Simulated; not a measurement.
# Sb3CuV2, HSE06: a self-consistent calculation at fixed positions

Program: an electronic-structure code (development build), plane waves with its own PAW datasets. The cell is a known structure type with other elements put in, then strained and with its atoms displaced. It was generated, and needn't be a real material.

## Input

Lengths are in Å, energies in eV and positions fractional. Keys for the starting density, mixing and convergence are left out.

```yaml
crystal:
  lattice:
    - [3.829583, 0.017847, 0.030874]
    - [0.017847, 3.72392, -0.031659]
    - [0.067665, -0.069385, 8.190502]
  atoms:
    - { symbol: Sb, position: [0.557613, 0.545591, 0.01893] }
    - { symbol: Cu, position: [0.059656, 0.948603, 0.005638] }
    - { symbol: V, position: [0.033421, 0.370404, 0.740433] }
    - { symbol: V, position: [0.482312, 0.010668, 0.238839] }
    - { symbol: Sb, position: [0.059749, 0.533067, 0.3594] }
    - { symbol: Sb, position: [0.523947, 0.066302, 0.596887] }
kpoints:
  mp_grid: { grid: [3, 3, 2], shift: [0, 0, 0] }
magnetization:
  spin_polarized: false
scf:
  occupations: { method: fermi_dirac }
hamiltonian:
  pseudopotentials: { kind: paw }
  xc: hse06
basis:
  ecutwfc: 420
```

## Result

The hybrid ran on the mesh above. Its free energy and density were then corrected to a 5×5×3 mesh, by adding the change that a PBE run showed between the two meshes.

- Free energy: -31910.1196 eV per cell, -5318.3533 eV per atom (its zero depends on the PAW datasets)
- Valence electrons: 90
- k-points at the start of the run: 10
- Spin: not polarised

Electrons near each atom are the smooth valence density's integral over a sphere (radii in Å: Sb 1.40, Cu 1.40, V 1.40). The spheres may overlap, only waves up to 11 Å⁻¹ are summed, and the values aren't ionic charges.

| Atom | Electrons |
|---|---|
| Sb 1 | 13.36 |
| Cu 2 | 18.85 |
| V 3 | 12.00 |
| V 4 | 12.29 |
| Sb 5 | 13.16 |
| Sb 6 | 13.26 |

Long-wave Fourier components of the smooth valence density, as its integral over the cell times exp(-iG·r), in electrons:

| h k l | d, Å | Re | Im |
|---|---|---|---|
| 0 0 1 | 8.189 | 12.0 | -5.05 |
| 0 0 2 | 4.094 | 8.82 | -5.92 |
| 1 0 0 | 3.829 | 4.24 | -7.55 |
| 0 1 0 | 3.723 | 7.60 | -1.64 |
| 1 0 1 | 3.491 | 3.57 | 4.80 |
| 1 0 -1 | 3.447 | 8.79 | -6.91 |
| 0 1 -1 | 3.412 | -5.27 | 12.0 |
| 0 1 1 | 3.368 | 15.3 | 7.86 |
| 1 0 2 | 2.820 | 5.44 | 17.9 |
| 0 1 -2 | 2.778 | 12.1 | 26.1 |
| 1 0 -2 | 2.774 | -2.79 | -15.1 |
| 0 1 2 | 2.732 | 2.60 | -3.10 |
| 0 0 3 | 2.730 | 30.5 | -0.35 |
| 1 1 0 | 2.682 | -7.05 | -1.58 |

This state isn't known to be the ground state.
